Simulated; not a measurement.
# HgYb, r2SCAN: a self-consistent calculation at fixed positions

Program: an electronic-structure code (development build), plane waves with its own PAW datasets. The cell matches entry 1537666 of the Crystallography Open Database, at 1.008 times its volume per atom.

## Input

Lengths are in Å, energies in eV and positions fractional. Keys for the starting density, mixing and convergence are left out.

```yaml
crystal:
  lattice:
    - [3.744623, 0.0, 0.0]
    - [0.0, 3.744623, 0.0]
    - [0.0, 0.0, 3.744623]
  atoms:
    - { symbol: Hg, position: [0.0, 0.0, 0.0] }
    - { symbol: Yb, position: [0.5, 0.5, 0.5] }
kpoints:
  mp_grid: { grid: [5, 5, 5], shift: [0.0, 0.0, 0.0] }
magnetization:
  spin_polarized: false
scf:
  occupations: { method: fermi_dirac, width: 0.0862 }
  lower_state_search: standard
hamiltonian:
  pseudopotentials: { kind: paw }
  xc: r2scan
basis:
  ecutwfc: 500
```

## Result

- Free energy: -27635.0301 eV per cell, -13817.5150 eV per atom (its zero depends on the PAW datasets)
- Energy extrapolated to zero smearing: -27634.9881 eV per cell
- Valence electrons: 44
- k-points at the start of the run: 10
- Spin: not polarised

Electrons near each atom are the smooth valence density's integral over a sphere (radii in Å: Hg 1.40, Yb 1.40). The spheres may overlap, only waves up to 11 Å⁻¹ are summed, and the values aren't ionic charges.

| Atom | Electrons |
|---|---|
| Hg 1 | 18.67 |
| Yb 2 | 21.98 |

Long-wave Fourier components of the smooth valence density, as its integral over the cell times exp(-iG·r), in electrons:

| h k l | d, Å | Re | Im |
|---|---|---|---|
| 0 0 1 | 3.745 | -3.71 | 0.00 |
| 0 1 0 | 3.745 | -3.71 | 0.00 |
| 1 0 0 | 3.745 | -3.71 | 0.00 |
| 0 1 1 | 2.648 | 26.3 | 0.00 |
| 0 1 -1 | 2.648 | 26.3 | 0.00 |
| 1 0 1 | 2.648 | 26.3 | 0.00 |
| 1 0 -1 | 2.648 | 26.3 | 0.00 |
| 1 1 0 | 2.648 | 26.3 | 0.00 |
| 1 -1 0 | 2.648 | 26.3 | 0.00 |
| 1 1 1 | 2.162 | -4.39 | 0.00 |
| 1 1 -1 | 2.162 | -4.39 | 0.00 |
| 1 -1 1 | 2.162 | -4.39 | 0.00 |
| 1 -1 -1 | 2.162 | -4.39 | 0.00 |
| 0 0 2 | 1.872 | 18.0 | 0.00 |

This state isn't known to be the ground state.
